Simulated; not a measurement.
# Te4ZrC2, LDA: a self-consistent calculation at fixed positions

Program: an electronic-structure code (development build), plane waves with its own PAW datasets. The cell is a known structure type with other elements put in, then strained and with its atoms displaced. It was generated, and needn't be a real material.

## Input

Lengths are in Å, energies in eV and positions fractional. Keys for the starting density, mixing and convergence are left out.

```yaml
crystal:
  lattice:
    - [0.091321, 5.947444, -0.075828]
    - [5.93463, 0.091321, -0.092175]
    - [3.106591, 3.096396, -6.081983]
  atoms:
    - { symbol: Te, position: [0.403268, 0.381454, 0.735058] }
    - { symbol: Te, position: [0.605418, 0.113271, 0.25935] }
    - { symbol: Te, position: [0.882702, 0.878004, 0.773387] }
    - { symbol: Te, position: [0.138871, 0.642174, 0.230128] }
    - { symbol: Zr, position: [0.973963, 0.979172, 0.031764] }
    - { symbol: C, position: [0.771, 0.254909, 0.485201] }
    - { symbol: C, position: [0.512881, 0.535241, 0.982849] }
kpoints:
  mp_grid: { grid: [4, 4, 3], shift: [0.0, 0.5, 0.0] }
magnetization:
  spin_polarized: false
scf:
  occupations: { method: fermi_dirac }
  lower_state_search: "off"
hamiltonian:
  pseudopotentials: { kind: paw }
  xc: lda
basis:
  ecutwfc: 420
```

## Result

- Free energy: -31862.0835 eV per cell, -4551.7262 eV per atom (its zero depends on the PAW datasets)
- Energy extrapolated to zero smearing: -31862.0573 eV per cell
- Valence electrons: 84
- k-points at the start of the run: 24
- Spin: not polarised

Electrons near each atom are the smooth valence density's integral over a sphere (radii in Å: Te 1.40, Zr 1.40, C 1.06). The spheres may overlap, only waves up to 11 Å⁻¹ are summed, and the values aren't ionic charges.

| Atom | Electrons |
|---|---|
| Te 1 | 13.99 |
| Te 2 | 14.14 |
| Te 3 | 14.14 |
| Te 4 | 14.23 |
| Zr 5 | 10.58 |
| C 6 | 3.09 |
| C 7 | 3.13 |

Long-wave Fourier components of the smooth valence density, as its integral over the cell times exp(-iG·r), in electrons:

| h k l | d, Å | Re | Im |
|---|---|---|---|
| 0 0 1 | 5.994 | 11.2 | -1.96 |
| 0 1 1 | 5.381 | 7.93 | 4.92 |
| 1 0 1 | 5.379 | 6.81 | -2.56 |
| 1 0 0 | 5.273 | 3.31 | 4.34 |
| 0 1 0 | 5.252 | 7.40 | 0.53 |
| 1 1 1 | 4.263 | 8.32 | 5.26 |
| 1 -1 0 | 4.136 | 7.79 | -1.85 |
| 1 1 2 | 3.541 | 9.50 | -42.8 |
| 1 -1 -1 | 3.411 | 10.4 | -40.0 |
| 1 1 0 | 3.410 | 14.4 | 41.8 |
| 1 -1 1 | 3.398 | 12.4 | 40.5 |
| 0 1 2 | 3.362 | 2.74 | 0.88 |
| 1 0 2 | 3.355 | 0.85 | 2.15 |
| 1 0 -1 | 3.279 | 8.85 | 0.13 |

This state isn't known to be the ground state.
